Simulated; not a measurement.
# Cu4S8Y4, PBE +U: a self-consistent calculation at fixed positions

Program: an electronic-structure code (development build), plane waves with its own PAW datasets. The cell is a slab in vacuum. It was generated, and needn't be a real material.

## Input

Lengths are in Å, energies in eV and positions fractional. Keys for the starting density, mixing and convergence are left out.

```yaml
crystal:
  lattice:
    - [13.64459, 0.0, 0.0]
    - [-0.026252, 3.999403, 0.0]
    - [0.0, 0.0, 22.67572435]
  atoms:
    - { symbol: Cu, position: [0.443029, 0.251386, 0.42018181], spin: 1.0 }
    - { symbol: Cu, position: [0.053327, 0.752352, 0.5574043], spin: -1.0 }
    - { symbol: Cu, position: [0.965134, 0.236846, 0.62514979], spin: 1.0 }
    - { symbol: Cu, position: [0.566723, 0.769387, 0.4819429], spin: -1.0 }
    - { symbol: S, position: [0.473364, 0.259257, 0.52981809] }
    - { symbol: S, position: [0.041777, 0.74374, 0.3831704] }
    - { symbol: S, position: [0.962396, 0.233343, 0.51830863] }
    - { symbol: S, position: [0.536305, 0.756918, 0.37485021] }
    - { symbol: "Y", position: [0.132741, 0.225568, 0.45370027] }
    - { symbol: "Y", position: [0.370753, 0.766059, 0.59775299] }
    - { symbol: "Y", position: [0.644559, 0.253196, 0.59886874] }
    - { symbol: "Y", position: [0.867111, 0.774095, 0.45709813] }
    - { symbol: S, position: [0.297948, 0.233334, 0.37692834] }
    - { symbol: S, position: [0.218207, 0.760868, 0.52333985] }
    - { symbol: S, position: [0.795476, 0.255973, 0.38270416] }
    - { symbol: S, position: [0.711492, 0.740564, 0.52843702] }
kpoints:
  mp_grid: { grid: [2, 5, 1], shift: [0.5, 0.0, 0.0] }
magnetization:
  spin_polarized: true
scf:
  occupations: { method: fermi_dirac }
hamiltonian:
  pseudopotentials: { kind: paw }
  xc: pbe
  hubbard:
    sites: [{ species: Cu, l: d, u: 5.83, j: 0.87 }]
    projectors: all-electron-ortho-atomic
efield:
  axis: 3
  dipole_correction: true
basis:
  ecutwfc: 420
```

## Result

- Free energy: -49117.3249 eV per cell, -3069.8328 eV per atom (its zero depends on the PAW datasets)
- Energy extrapolated to zero smearing: -49117.1736 eV per cell
- Valence electrons: 168
- k-points at the start of the run: 5
- Spin: collinear
- Total spin moment of the cell: about 0.8 μB

Electrons near each atom are the smooth valence density's integral over a sphere (radii in Å: Cu 1.40, S 1.32, Y 1.40). The spheres may overlap, only waves up to 11 Å⁻¹ are summed, and the values aren't ionic charges. The spin moments are the program's own, from other spheres that don't overlap.

| Atom | Electrons | Spin moment, μB |
|---|---|---|
| Cu 1 | 18.40 | 0.12 |
| Cu 2 | 18.35 | 0.00 |
| Cu 3 | 18.08 | -0.01 |
| Cu 4 | 18.45 | 0.01 |
| S 5 | 5.32 | 0.00 |
| S 6 | 5.16 | -0.04 |
| S 7 | 5.44 | -0.01 |
| S 8 | 4.96 | 0.36 |
| Y 9 | 8.78 | 0.00 |
| Y 10 | 8.70 | -0.12 |
| Y 11 | 8.73 | 0.10 |
| Y 12 | 8.81 | 0.01 |
| S 13 | 5.07 | 0.38 |
| S 14 | 5.36 | 0.00 |
| S 15 | 5.06 | -0.41 |
| S 16 | 5.44 | 0.02 |

Long-wave Fourier components of the smooth valence density, as its integral over the cell times exp(-iG·r), in electrons:

| h k l | d, Å | Re | Im |
|---|---|---|---|
| 0 0 1 | 22.676 | -145 | 2.56 |
| 1 0 0 | 13.644 | 1.40 | -0.21 |
| 1 0 1 | 11.691 | -3.31 | 17.9 |
| 1 0 -1 | 11.691 | 4.46 | -17.4 |
| 0 0 2 | 11.338 | 88.8 | -3.56 |
| 1 0 2 | 8.720 | -0.05 | -27.8 |
| 1 0 -2 | 8.720 | -10.1 | 27.8 |
| 0 0 3 | 7.559 | -26.5 | 2.11 |
| 2 0 0 | 6.822 | 52.0 | -4.35 |
| 1 0 3 | 6.612 | 6.29 | 25.8 |
| 1 0 -3 | 6.612 | 11.0 | -28.6 |
| 2 0 1 | 6.533 | -41.6 | 14.6 |
| 2 0 -1 | 6.533 | -47.8 | 0.10 |
| 2 0 2 | 5.846 | 19.4 | -23.9 |

This state isn't known to be the ground state.
